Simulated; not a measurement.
# Ba2YbReO6, a composed functional: a self-consistent calculation at fixed positions

Program: an electronic-structure code (development build), plane waves with its own PAW datasets. The cell is strained, with displaced atoms. It was generated, and needn't be a real material.

## Input

Lengths are in Å, energies in eV and positions fractional. Keys for the starting density, mixing and convergence are left out.

```yaml
crystal:
  lattice:
    - [0.037712, 4.082318, 4.184047]
    - [4.082294, 0.019368, 4.202391]
    - [4.154802, 4.17317, -0.05314]
  atoms:
    - { symbol: Ba, position: [0.239135, 0.245527, 0.267928] }
    - { symbol: Ba, position: [0.717964, 0.771684, 0.773044] }
    - { symbol: Yb, position: [0.481339, 0.507865, 0.490498] }
    - { symbol: Re, position: [0.0013, 0.994398, 0.979766] }
    - { symbol: O, position: [0.766948, 0.264117, 0.21552] }
    - { symbol: O, position: [0.251234, 0.732006, 0.253741] }
    - { symbol: O, position: [0.292944, 0.74179, 0.741794] }
    - { symbol: O, position: [0.762527, 0.282591, 0.70059] }
    - { symbol: O, position: [0.284908, 0.245337, 0.709663] }
    - { symbol: O, position: [0.731897, 0.756195, 0.244259] }
kpoints:
  mp_grid: { grid: [4, 4, 4], shift: [0.5, 0.0, 0.5] }
magnetization:
  spin_polarized: false
scf:
  occupations: { method: gaussian, width: 0.0784 }
  lower_state_search: standard
hamiltonian:
  pseudopotentials: { kind: paw }
  xc: { exchange: r2scan, correlation: pbe }
basis:
  ecutwfc: 500
```

## Result

- Free energy: -40030.4108 eV per cell, -4003.0411 eV per atom (its zero depends on the PAW datasets)
- Energy extrapolated to zero smearing: -40030.3961 eV per cell
- Valence electrons: 95
- k-points at the start of the run: 32
- Spin: not polarised

Electrons near each atom are the smooth valence density's integral over a sphere (radii in Å: Ba 1.40, Yb 1.40, Re 1.40, O 0.95). The spheres may overlap, only waves up to 11 Å⁻¹ are summed, and the values aren't ionic charges.

| Atom | Electrons |
|---|---|
| Ba 1 | 7.39 |
| Ba 2 | 7.40 |
| Yb 3 | 23.18 |
| Re 4 | 13.44 |
| O 5 | 5.70 |
| O 6 | 5.77 |
| O 7 | 5.76 |
| O 8 | 5.72 |
| O 9 | 5.76 |
| O 10 | 5.70 |

Long-wave Fourier components of the smooth valence density, as the integral over the cell of the density times exp(-iG·r), in electrons:

| h k l | d, Å | Re | Im |
|---|---|---|---|
| 0 0 1 | 4.870 | -10.8 | -0.11 |
| 1 1 1 | 4.789 | -8.08 | -0.93 |
| 0 1 0 | 4.756 | -9.88 | 1.39 |
| 1 0 0 | 4.728 | -11.8 | -2.28 |
| 1 1 0 | 4.219 | 28.9 | -1.81 |
| 1 0 1 | 4.117 | 28.7 | 3.89 |
| 0 1 1 | 4.098 | 29.2 | 5.11 |
| 0 1 -1 | 2.972 | 22.2 | -0.40 |
| 1 0 -1 | 2.952 | 22.1 | 4.52 |
| 1 1 2 | 2.944 | 21.1 | 3.82 |
| 1 2 1 | 2.928 | 21.2 | 2.24 |
| 2 1 1 | 2.922 | 20.6 | 2.94 |
| 1 -1 0 | 2.866 | 20.8 | 4.51 |
| 1 1 -1 | 2.556 | -8.40 | -0.69 |

This state isn't known to be the ground state.
